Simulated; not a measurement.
# Fe3O8ClSb4, a composed functional: a self-consistent calculation at fixed positions

Program: an electronic-structure code (development build), plane waves with its own PAW datasets. The cell is a known structure type with other elements put in, at an estimated volume. It was generated, and needn't be a real material.

## Input

Lengths are in Å, energies in eV and positions fractional. Keys for the starting density, mixing and convergence are left out.

```yaml
crystal:
  lattice:
    - [3.902373, 0.0, 0.0]
    - [0.0, 3.902373, 0.0]
    - [0.0, 0.0, 15.258649]
  atoms:
    - { symbol: Fe, position: [0.0, 0.0, 0.5] }
    - { symbol: O, position: [0.0, 0.5, 0.5] }
    - { symbol: O, position: [0.5, 0.0, 0.5] }
    - { symbol: Cl, position: [0.0, 0.0, 0.0] }
    - { symbol: Sb, position: [0.5, 0.5, 0.1201] }
    - { symbol: Sb, position: [0.5, 0.5, 0.8799] }
    - { symbol: Sb, position: [0.5, 0.5, 0.3802] }
    - { symbol: Sb, position: [0.5, 0.5, 0.6198] }
    - { symbol: Fe, position: [0.0, 0.0, 0.244] }
    - { symbol: Fe, position: [0.0, 0.0, 0.756] }
    - { symbol: O, position: [0.0, 0.0, 0.37] }
    - { symbol: O, position: [0.0, 0.0, 0.63] }
    - { symbol: O, position: [0.0, 0.5, 0.212] }
    - { symbol: O, position: [0.5, 0.0, 0.212] }
    - { symbol: O, position: [0.0, 0.5, 0.788] }
    - { symbol: O, position: [0.5, 0.0, 0.788] }
kpoints:
  mp_grid: { grid: [5, 5, 2], shift: [0.0, 0.0, 0.5] }
magnetization:
  spin_polarized: false
scf:
  occupations: { method: fermi_dirac, width: 0.0993 }
  lower_state_search: "off"
hamiltonian:
  pseudopotentials: { kind: paw }
  xc: { exchange: r2scan, correlation: pbe }
basis:
  ecutwfc: 500
```

## Result

- Free energy: -45072.2138 eV per cell, -2817.0134 eV per atom (its zero depends on the PAW datasets)
- Energy extrapolated to zero smearing: -45072.0798 eV per cell
- Valence electrons: 163
- k-points at the start of the run: 6
- Spin: not polarised

Electrons near each atom are the smooth valence density's integral over a sphere (radii in Å: Fe 1.40, O 0.95, Cl 1.28, Sb 1.40). The spheres may overlap, only waves up to 11 Å⁻¹ are summed, and the values aren't ionic charges.

| Atom | Electrons |
|---|---|
| Fe 1 | 16.51 |
| O 2 | 5.65 |
| O 3 | 5.65 |
| Cl 4 | 6.18 |
| Sb 5 | 12.69 |
| Sb 6 | 12.69 |
| Sb 7 | 12.53 |
| Sb 8 | 12.53 |
| Fe 9 | 16.05 |
| Fe 10 | 16.05 |
| O 11 | 5.63 |
| O 12 | 5.63 |
| O 13 | 5.63 |
| O 14 | 5.63 |
| O 15 | 5.63 |
| O 16 | 5.63 |

Long-wave Fourier components of the smooth valence density, as its integral over the cell times exp(-iG·r), in electrons:

| h k l | d, Å | Re | Im |
|---|---|---|---|
| 0 0 1 | 15.259 | -22.2 | 0.00 |
| 0 0 2 | 7.629 | -14.8 | 0.00 |
| 0 0 3 | 5.086 | -28.3 | 0.00 |
| 0 1 0 | 3.902 | 11.5 | 0.00 |
| 1 0 0 | 3.902 | 11.5 | 0.00 |
| 0 0 4 | 3.815 | 13.5 | 0.00 |
| 0 1 1 | 3.781 | -14.2 | 0.00 |
| 0 1 -1 | 3.781 | -14.2 | 0.00 |
| 1 0 1 | 3.781 | -14.2 | 0.00 |
| 1 0 -1 | 3.781 | -14.2 | 0.00 |
| 0 1 2 | 3.474 | -11.1 | 0.00 |
| 0 1 -2 | 3.474 | -11.1 | 0.00 |
| 1 0 2 | 3.474 | -11.1 | 0.00 |
| 1 0 -2 | 3.474 | -11.1 | 0.00 |

This state isn't known to be the ground state.
